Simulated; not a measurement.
# N6Al4Zr3, a composed functional: a self-consistent calculation at fixed positions

Program: an electronic-structure code (development build), plane waves with its own PAW datasets. The cell is disordered. It was generated, and needn't be a real material.

## Input

Lengths are in Å, energies in eV and positions fractional. Keys for the starting density, mixing and convergence are left out.

```yaml
crystal:
  lattice:
    - [6.156209, -0.289495, -0.301274]
    - [0.564833, 4.746775, 1.053595]
    - [1.219805, 0.414722, 6.399934]
  atoms:
    - { symbol: "N", position: [0.547684, 0.317491, 0.731386] }
    - { symbol: Al, position: [0.075387, 0.038654, 0.846491] }
    - { symbol: "N", position: [0.253152, 0.367077, 0.282649] }
    - { symbol: Zr, position: [0.024445, 0.804597, 0.296424] }
    - { symbol: "N", position: [0.825248, 0.440501, 0.195918] }
    - { symbol: Al, position: [0.269643, 0.398765, 0.944427] }
    - { symbol: "N", position: [0.9353, 0.231045, 0.55328] }
    - { symbol: "N", position: [0.615576, 0.679798, 0.281127] }
    - { symbol: Al, position: [0.597487, 0.178159, 0.119161] }
    - { symbol: "N", position: [0.666297, 0.315305, 0.460411] }
    - { symbol: Al, position: [0.458215, 0.803449, 0.990314] }
    - { symbol: Zr, position: [0.85907, 0.576979, 0.793795] }
    - { symbol: Zr, position: [0.406631, 0.91111, 0.54477] }
kpoints:
  mp_grid: { grid: [3, 4, 3], shift: [0.5, 0.5, 0.5] }
magnetization:
  spin_polarized: false
scf:
  occupations: { method: fermi_dirac }
  lower_state_search: "off"
hamiltonian:
  pseudopotentials: { kind: paw }
  xc: { exchange: rpw86, correlation: lda }
basis:
  ecutwfc: 420
```

## Result

- Free energy: -17408.3703 eV per cell, -1339.1054 eV per atom (its zero depends on the PAW datasets)
- Energy extrapolated to zero smearing: -17408.2520 eV per cell
- Valence electrons: 78
- k-points at the start of the run: 18
- Spin: not polarised

Electrons near each atom are the smooth valence density's integral over a sphere (radii in Å: N 1.02, Al 1.40, Zr 1.40). The spheres may overlap, only waves up to 11 Å⁻¹ are summed, and the values aren't ionic charges.

| Atom | Electrons |
|---|---|
| N 1 | 4.67 |
| Al 2 | 2.42 |
| N 3 | 4.60 |
| Zr 4 | 9.86 |
| N 5 | 4.68 |
| Al 6 | 2.46 |
| N 7 | 4.56 |
| N 8 | 4.68 |
| Al 9 | 2.28 |
| N 10 | 4.59 |
| Al 11 | 2.34 |
| Zr 12 | 10.02 |
| Zr 13 | 9.92 |

Long-wave Fourier components of the smooth valence density, as its integral over the cell times exp(-iG·r), in electrons:

| h k l | d, Å | Re | Im |
|---|---|---|---|
| 0 0 1 | 6.191 | -12.4 | -4.30 |
| 1 0 0 | 6.112 | 1.85 | 7.73 |
| 0 1 0 | 4.677 | -7.61 | 2.55 |
| 1 0 1 | 4.647 | 0.78 | -2.39 |
| 0 1 1 | 4.393 | -2.37 | 1.07 |
| 1 0 -1 | 4.103 | 7.41 | 5.29 |
| 1 1 1 | 3.763 | 0.48 | 1.45 |
| 1 1 0 | 3.752 | -2.00 | -7.81 |
| 1 -1 0 | 3.679 | -6.38 | -15.1 |
| 1 -1 -1 | 3.399 | 3.54 | 5.36 |
| 0 1 -1 | 3.301 | -11.1 | 1.76 |
| 0 0 2 | 3.096 | -11.1 | 3.10 |
| 2 0 0 | 3.056 | 6.09 | 6.09 |
| 0 1 2 | 3.014 | 8.07 | -10.4 |

This state isn't known to be the ground state.
